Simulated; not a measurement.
# SmO5C3H3, PBE: a self-consistent calculation at fixed positions

Program: an electronic-structure code (development build), plane waves with its own PAW datasets. The cell is a crystal's, with a point defect. It was generated, and needn't be a real material.

## Input

Lengths are in Å, energies in eV and positions fractional. Keys for the starting density, mixing and convergence are left out.

```yaml
crystal:
  lattice:
    - [5.164211, 3.01562, 1.31844]
    - [-5.14733, 2.993141, 1.303089]
    - [-0.011027, -6.005237, 1.302741]
  atoms:
    - { symbol: Sm, position: [0.850933, 0.841212, 0.850623] }
    - { symbol: O, position: [0.95318, 0.55352, 0.955491] }
    - { symbol: O, position: [0.959769, 0.953404, 0.560188] }
    - { symbol: O, position: [0.576589, 0.964926, 0.965343] }
    - { symbol: O, position: [0.272677, 0.531186, 0.27322] }
    - { symbol: O, position: [0.506373, 0.265059, 0.2648] }
    - { symbol: C, position: [0.237011, 0.68738, 0.226503] }
    - { symbol: C, position: [0.221589, 0.225681, 0.693401] }
    - { symbol: C, position: [0.702854, 0.232735, 0.230359] }
    - { symbol: H, position: [0.47712, 0.985906, 0.475547] }
    - { symbol: H, position: [0.487808, 0.483054, 0.997173] }
    - { symbol: H, position: [0.977319, 0.457928, 0.458546] }
kpoints:
  mp_grid: { grid: [5, 5, 5], shift: [0.5, 0.0, 0.5] }
magnetization:
  spin_polarized: false
scf:
  occupations: { method: fermi_dirac }
  lower_state_search: "off"
hamiltonian:
  pseudopotentials: { kind: paw }
  xc: pbe
basis:
  ecutwfc: 420
```

## Result

- Free energy: -11876.9100 eV per cell, -989.7425 eV per atom (its zero depends on the PAW datasets)
- Energy extrapolated to zero smearing: -11876.5351 eV per cell
- Valence electrons: 61
- k-points at the start of the run: 63
- Spin: not polarised

Electrons near each atom are the smooth valence density's integral over a sphere (radii in Å: Sm 1.40, O 0.95, C 1.06, H 0.66). The spheres may overlap, only waves up to 11 Å⁻¹ are summed, and the values aren't ionic charges.

| Atom | Electrons |
|---|---|
| Sm 1 | 13.69 |
| O 2 | 6.01 |
| O 3 | 6.02 |
| O 4 | 6.06 |
| O 5 | 6.13 |
| O 6 | 5.84 |
| C 7 | 6.05 |
| C 8 | 4.86 |
| C 9 | 5.51 |
| H 10 | 0.91 |
| H 11 | 0.85 |
| H 12 | 1.02 |

Long-wave Fourier components of the smooth valence density, as its integral over the cell times exp(-iG·r), in electrons:

| h k l | d, Å | Re | Im |
|---|---|---|---|
| 1 0 -1 | 5.200 | 11.3 | -5.16 |
| 0 1 -1 | 5.180 | 10.5 | -5.00 |
| 1 -1 0 | 5.156 | 5.63 | -0.23 |
| 1 0 0 | 3.600 | 4.63 | 5.58 |
| 0 0 1 | 3.595 | 8.66 | -0.21 |
| 0 1 0 | 3.591 | 3.97 | 5.60 |
| 1 1 -2 | 3.003 | -0.28 | -0.18 |
| 2 -1 -1 | 2.989 | -5.53 | -4.49 |
| 1 -2 1 | 2.978 | -4.01 | 2.30 |
| 1 1 -1 | 2.962 | -13.7 | 14.7 |
| 1 -1 1 | 2.950 | -4.25 | 12.9 |
| 1 -1 -1 | 2.948 | -5.79 | -13.3 |
| 2 0 -2 | 2.600 | 20.4 | -1.03 |
| 0 2 -2 | 2.590 | 20.4 | 1.27 |

This state isn't known to be the ground state.
